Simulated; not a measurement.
# Cl8Sm4, LDA +U: a self-consistent calculation at fixed positions

Program: an electronic-structure code (development build), plane waves with its own PAW datasets. The cell is a slab in vacuum. It was generated, and needn't be a real material.

## Input

Lengths are in Å, energies in eV and positions fractional. Keys for the starting density, mixing and convergence are left out.

```yaml
crystal:
  lattice:
    - [9.288082, 0.0, 0.0]
    - [-0.089835, 4.562951, 0.0]
    - [0.0, 0.0, 23.85734695]
  atoms:
    - { symbol: Cl, position: [0.824182, 0.689883, 0.5508324] }
    - { symbol: Cl, position: [0.183358, 0.090329, 0.54706714] }
    - { symbol: Cl, position: [0.353069, 0.195949, 0.38082462] }
    - { symbol: Cl, position: [0.66371, 0.77137, 0.41188658] }
    - { symbol: Cl, position: [0.388112, 0.684524, 0.59536332] }
    - { symbol: Cl, position: [0.547832, 0.164417, 0.50716394] }
    - { symbol: Cl, position: [0.934011, 0.306174, 0.35628438] }
    - { symbol: Cl, position: [0.044908, 0.783543, 0.44184311] }
    - { symbol: Sm, position: [0.04376, 0.687782, 0.63551802] }
    - { symbol: Sm, position: [0.841675, 0.154746, 0.46964066] }
    - { symbol: Sm, position: [0.572238, 0.240164, 0.64371562] }
    - { symbol: Sm, position: [0.350399, 0.691195, 0.48696226] }
kpoints:
  mp_grid: { grid: [2, 4, 1], shift: [0.5, 0.5, 0.0] }
magnetization:
  spin_polarized: false
scf:
  occupations: { method: fermi_dirac }
hamiltonian:
  pseudopotentials: { kind: paw }
  xc: lda
  hubbard:
    projectors: all-electron-ortho-atomic
    sites: [{ species: Sm, l: f, u_eff: 5.66 }]
efield:
  axis: 3
  dipole_correction: true
basis:
  ecutwfc: 420
```

## Result

- Free energy: -40536.5076 eV per cell, -3378.0423 eV per atom (its zero depends on the PAW datasets)
- Energy extrapolated to zero smearing: -40536.2506 eV per cell
- Valence electrons: 120
- k-points at the start of the run: 4
- Spin: not polarised

Electrons near each atom are the smooth valence density's integral over a sphere (radii in Å: Cl 1.28, Sm 1.40). The spheres may overlap, only waves up to 11 Å⁻¹ are summed, and the values aren't ionic charges.

| Atom | Electrons |
|---|---|
| Cl 1 | 6.18 |
| Cl 2 | 6.19 |
| Cl 3 | 5.98 |
| Cl 4 | 6.10 |
| Cl 5 | 6.24 |
| Cl 6 | 6.20 |
| Cl 7 | 5.96 |
| Cl 8 | 6.16 |
| Sm 9 | 13.67 |
| Sm 10 | 13.63 |
| Sm 11 | 13.64 |
| Sm 12 | 13.65 |

Eigenvalues of the Hubbard occupation matrices (for one spin):

- Sm 9 4f: 0.00 0.00 0.00 0.00 1.00 1.00 1.00
- Sm 10 4f: 0.00 0.01 0.01 0.01 0.80 0.99 1.00
- Sm 11 4f: 0.00 0.00 0.00 0.00 1.00 1.00 1.00
- Sm 12 4f: 0.00 0.00 0.01 0.01 0.88 0.99 0.99

Long-wave Fourier components of the smooth valence density, as its integral over the cell times exp(-iG·r), in electrons:

| h k l | d, Å | Re | Im |
|---|---|---|---|
| 0 0 1 | 23.857 | -98.9 | 11.8 |
| 0 0 2 | 11.929 | 50.5 | -12.3 |
| 1 0 0 | 9.286 | -0.40 | 1.72 |
| 1 0 1 | 8.654 | 3.09 | -5.07 |
| 1 0 -1 | 8.654 | -1.37 | 3.55 |
| 0 0 3 | 7.952 | -6.13 | 0.30 |
| 1 0 2 | 7.328 | -6.74 | 4.17 |
| 1 0 -2 | 7.328 | 3.03 | -6.15 |
| 1 0 3 | 6.040 | 10.0 | -1.13 |
| 1 0 -3 | 6.040 | -4.67 | 4.12 |
| 0 0 4 | 5.964 | -11.2 | 15.1 |
| 1 0 4 | 5.018 | -11.3 | -0.24 |
| 1 0 -4 | 5.018 | 5.29 | -0.37 |
| 0 0 5 | 4.771 | 1.44 | -23.2 |

This state isn't known to be the ground state.
